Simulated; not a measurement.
# Cs2Cl4Ag2H4Ti2Fe2, r2SCAN: a self-consistent calculation at fixed positions

Program: an electronic-structure code (development build), plane waves with its own PAW datasets. The cell is a stack of two films. It was generated, and needn't be a real material.

## Input

Lengths are in Å, energies in eV and positions fractional. Keys for the starting density, mixing and convergence are left out.

```yaml
crystal:
  lattice:
    - [4.486417, 0.014821, 0.027805]
    - [-0.304025, -5.655911, -0.065817]
    - [0.079003, 0.148033, 12.749043]
  atoms:
    - { symbol: Cs, position: [0.107004, 0.993952, 0.238589] }
    - { symbol: Cs, position: [0.10513, 0.471962, 0.483947] }
    - { symbol: Cl, position: [0.62439, 0.970729, 0.047648] }
    - { symbol: Cl, position: [0.603171, 0.4664, 0.695099] }
    - { symbol: Ag, position: [0.610393, 0.9775, 0.662286] }
    - { symbol: Ag, position: [0.623323, 0.477138, 0.078333] }
    - { symbol: Cl, position: [0.623551, 0.942712, 0.470353] }
    - { symbol: Cl, position: [0.626103, 0.507929, 0.25471] }
    - { symbol: H, position: [0.133104, 0.54659, 0.897707] }
    - { symbol: Ti, position: [0.896211, 0.220412, 0.850267] }
    - { symbol: Ti, position: [0.375108, 0.88538, 0.931833] }
    - { symbol: H, position: [0.107497, 0.931711, 0.801678] }
    - { symbol: H, position: [0.61017, 0.431591, 0.799861] }
    - { symbol: H, position: [0.606311, 0.926322, 0.795809] }
    - { symbol: Fe, position: [0.369552, 0.407807, 0.931353] }
    - { symbol: Fe, position: [0.864989, 0.688438, 0.85736] }
kpoints:
  mp_grid: { grid: [4, 3, 2], shift: [0.5, 0.0, 0.5] }
magnetization:
  spin_polarized: false
scf:
  occupations: { method: fermi_dirac }
  lower_state_search: "off"
hamiltonian:
  pseudopotentials: { kind: paw }
  xc: r2scan
total_charge: 2
basis:
  ecutwfc: 500
```

## Result

- Free energy: -44974.6305 eV per cell, -2810.9144 eV per atom (its zero depends on the PAW datasets)
- Energy extrapolated to zero smearing: -44974.4844 eV per cell
- Valence electrons: 142
- k-points at the start of the run: 12
- Spin: not polarised

Electrons near each atom are the smooth valence density's integral over a sphere (radii in Å: Cs 1.40, Cl 1.28, Ag 1.40, H 0.66, Ti 1.40, Fe 1.40). The spheres may overlap, only waves up to 11 Å⁻¹ are summed, and the values aren't ionic charges.

| Atom | Electrons |
|---|---|
| Cs 1 | 6.66 |
| Cs 2 | 6.65 |
| Cl 3 | 6.54 |
| Cl 4 | 6.33 |
| Ag 5 | 17.97 |
| Ag 6 | 18.18 |
| Cl 7 | 6.18 |
| Cl 8 | 6.25 |
| H 9 | 0.84 |
| Ti 10 | 10.66 |
| Ti 11 | 11.39 |
| H 12 | 0.65 |
| H 13 | 0.80 |
| H 14 | 0.69 |
| Fe 15 | 16.01 |
| Fe 16 | 15.67 |

Long-wave Fourier components of the smooth valence density, as its integral over the cell times exp(-iG·r), in electrons:

| h k l | d, Å | Re | Im |
|---|---|---|---|
| 0 0 1 | 12.746 | 39.1 | 30.3 |
| 0 0 2 | 6.373 | 9.73 | 12.2 |
| 0 1 0 | 5.654 | -8.32 | 4.21 |
| 0 1 -1 | 5.213 | -17.9 | -11.0 |
| 0 1 1 | 5.125 | -24.7 | 8.61 |
| 1 0 0 | 4.479 | -29.5 | 27.5 |
| 0 1 -2 | 4.278 | -7.49 | 6.42 |
| 0 0 3 | 4.249 | -2.52 | 15.3 |
| 1 0 1 | 4.240 | -19.3 | -1.40 |
| 1 0 -1 | 4.211 | 0.13 | 1.95 |
| 0 1 2 | 4.182 | -14.4 | -9.28 |
| 1 0 2 | 3.684 | 3.36 | 12.4 |
| 1 0 -2 | 3.645 | -29.3 | -36.6 |
| 1 -1 0 | 3.612 | 6.74 | -0.84 |

This state isn't known to be the ground state.
